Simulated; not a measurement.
# Na2O6MnTa, PBE: a self-consistent calculation at fixed positions

Program: an electronic-structure code (development build), plane waves with its own PAW datasets. The cell is a known structure type with other elements put in, then strained and with its atoms displaced. It was generated, and needn't be a real material.

## Input

Lengths are in Å, energies in eV and positions fractional. Keys for the starting density, mixing and convergence are left out.

```yaml
crystal:
  lattice:
    - [-0.140745, 3.869634, 3.844782]
    - [3.784045, -0.173349, 3.877385]
    - [3.717721, 3.835914, -0.107025]
  atoms:
    - { symbol: Na, position: [0.250592, 0.254075, 0.238421] }
    - { symbol: Na, position: [0.741055, 0.753603, 0.760313] }
    - { symbol: O, position: [0.751459, 0.254925, 0.246135] }
    - { symbol: O, position: [0.247231, 0.763798, 0.242946] }
    - { symbol: O, position: [0.237176, 0.76667, 0.748136] }
    - { symbol: O, position: [0.734426, 0.245768, 0.764441] }
    - { symbol: O, position: [0.24749, 0.24693, 0.749686] }
    - { symbol: O, position: [0.746391, 0.761663, 0.244516] }
    - { symbol: Mn, position: [0.00712, 0.993286, 0.998572] }
    - { symbol: Ta, position: [0.499015, 0.507879, 0.503382] }
kpoints:
  mp_grid: { grid: [4, 4, 4], shift: [0.5, 0.0, 0.5] }
magnetization:
  spin_polarized: false
scf:
  occupations: { method: fermi_dirac }
hamiltonian:
  pseudopotentials: { kind: paw }
  xc: pbe
basis:
  ecutwfc: 420
```

## Result

- Free energy: -20213.0164 eV per cell, -2021.3016 eV per atom (its zero depends on the PAW datasets)
- Energy extrapolated to zero smearing: -20212.9137 eV per cell
- Valence electrons: 82
- k-points at the start of the run: 32
- Spin: not polarised

Electrons near each atom are the smooth valence density's integral over a sphere (radii in Å: Na 1.40, O 0.95, Mn 1.40, Ta 1.40). The spheres may overlap, only waves up to 11 Å⁻¹ are summed, and the values aren't ionic charges.

| Atom | Electrons |
|---|---|
| Na 1 | 8.23 |
| Na 2 | 8.23 |
| O 3 | 5.68 |
| O 4 | 5.66 |
| O 5 | 5.74 |
| O 6 | 5.66 |
| O 7 | 5.66 |
| O 8 | 5.68 |
| Mn 9 | 15.60 |
| Ta 10 | 12.01 |

Long-wave Fourier components of the smooth valence density, as its integral over the cell times exp(-iG·r), in electrons:

| h k l | d, Å | Re | Im |
|---|---|---|---|
| 0 1 0 | 4.594 | 4.64 | 0.86 |
| 1 0 0 | 4.548 | 2.71 | -0.58 |
| 0 0 1 | 4.491 | 5.20 | 0.28 |
| 1 1 1 | 4.330 | 2.63 | 0.63 |
| 1 0 1 | 3.933 | 15.5 | -0.41 |
| 1 1 0 | 3.912 | 15.4 | -0.39 |
| 0 1 1 | 3.817 | 15.2 | 0.19 |
| 0 1 -1 | 2.825 | 20.1 | -0.48 |
| 1 -1 0 | 2.816 | 20.0 | -1.14 |
| 1 0 -1 | 2.761 | 19.6 | 0.43 |
| 2 1 1 | 2.725 | 19.6 | -0.90 |
| 1 2 1 | 2.704 | 19.5 | 0.20 |
| 1 1 2 | 2.668 | 19.3 | 0.14 |
| 1 -1 1 | 2.420 | 4.81 | -0.80 |

This state isn't known to be the ground state.
